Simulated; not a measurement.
# Li2Ti2O4, r2SCAN with spin-orbit coupling: a self-consistent calculation at fixed positions

Program: an electronic-structure code (development build), plane waves with its own PAW datasets. The cell is a known structure type with other elements put in, at an estimated volume. It was generated, and needn't be a real material.

## Input

Lengths are in Å, energies in eV and positions fractional. Keys for the starting density, mixing and convergence are left out.

```yaml
crystal:
  lattice:
    - [1.462891, 2.5338, 0.0]
    - [-1.462891, 2.5338, 0.0]
    - [0.0, 0.0, 10.476119]
  atoms:
    - { symbol: Li, position: [0.0, 0.0, 0.0] }
    - { symbol: Li, position: [0.0, 0.0, 0.5] }
    - { symbol: Ti, position: [0.3333, 0.3334, 0.75], spin: 1, spin_axis: [0.0, 0.0, 1.0] }
    - { symbol: Ti, position: [0.6666, 0.6667, 0.25], spin: -1, spin_axis: [0.0, 0.0, 1.0] }
    - { symbol: O, position: [0.3333, 0.3334, 0.1285] }
    - { symbol: O, position: [0.6666, 0.6667, 0.6285] }
    - { symbol: O, position: [0.3333, 0.3334, 0.3715] }
    - { symbol: O, position: [0.6667, 0.6667, 0.8715] }
kpoints:
  mp_grid: { grid: [7, 7, 2], shift: [0.0, 0.0, 0.0] }
magnetization:
  noncollinear: true
  spin_orbit: true
scf:
  occupations: { method: fermi_dirac, width: 0.0847 }
hamiltonian:
  pseudopotentials: { kind: paw_fr }
  xc: r2scan
basis:
  ecutwfc: 500
```

## Result

- Free energy: -7703.7468 eV per cell, -962.9683 eV per atom (its zero depends on the PAW datasets)
- Energy extrapolated to zero smearing: -7703.7421 eV per cell
- Valence electrons: 54
- k-points at the start of the run: 98
- Spin: spinor wavefunctions
- Total spin moment of the cell: about (0.0, 0.0, 0.0) μB

Electrons near each atom are the smooth valence density's integral over a sphere (radii in Å: Li 1.40, Ti 1.40, O 0.95). The spheres may overlap, only waves up to 11 Å⁻¹ are summed, and the values aren't ionic charges. The spin moments are the program's own, under a smooth weight round each atom that overlaps its neighbours', so an atom can show some of a neighbour's spin and they needn't add up to the total.

| Atom | Electrons | Spin moment (x, y, z), μB |
|---|---|---|
| Li 1 | 3.13 | 0.00, 0.00, 0.00 |
| Li 2 | 3.13 | 0.00, 0.00, 0.00 |
| Ti 3 | 11.30 | 0.00, 0.00, 0.73 |
| Ti 4 | 11.30 | 0.00, 0.00, -0.73 |
| O 5 | 5.72 | 0.00, 0.00, -0.09 |
| O 6 | 5.72 | 0.00, 0.00, 0.09 |
| O 7 | 5.72 | 0.00, 0.00, -0.09 |
| O 8 | 5.72 | 0.00, 0.00, 0.09 |

Long-wave Fourier components of the smooth valence density, as the integral over the cell of the density times exp(-iG·r), in electrons:

| h k l | d, Å | Re | Im |
|---|---|---|---|
| 0 0 2 | 5.238 | -15.7 | 0.00 |
| 0 0 4 | 2.619 | 0.12 | 0.00 |
| 0 1 0 | 2.534 | -10.8 | 0.00 |
| 1 0 0 | 2.534 | -10.8 | 0.00 |
| 1 1 0 | 2.534 | -10.8 | 0.00 |
| 0 1 1 | 2.463 | 0.81 | 0.00 |
| 0 1 -1 | 2.463 | -0.81 | 0.00 |
| 1 0 1 | 2.463 | 0.81 | 0.00 |
| 1 0 -1 | 2.463 | -0.81 | 0.00 |
| 1 1 1 | 2.463 | -0.82 | 0.00 |
| 1 1 -1 | 2.463 | 0.81 | 0.00 |
| 0 1 2 | 2.281 | 9.17 | 0.00 |
| 0 1 -2 | 2.281 | 9.17 | 0.00 |
| 1 0 2 | 2.281 | 9.17 | 0.00 |

This state isn't known to be the ground state.
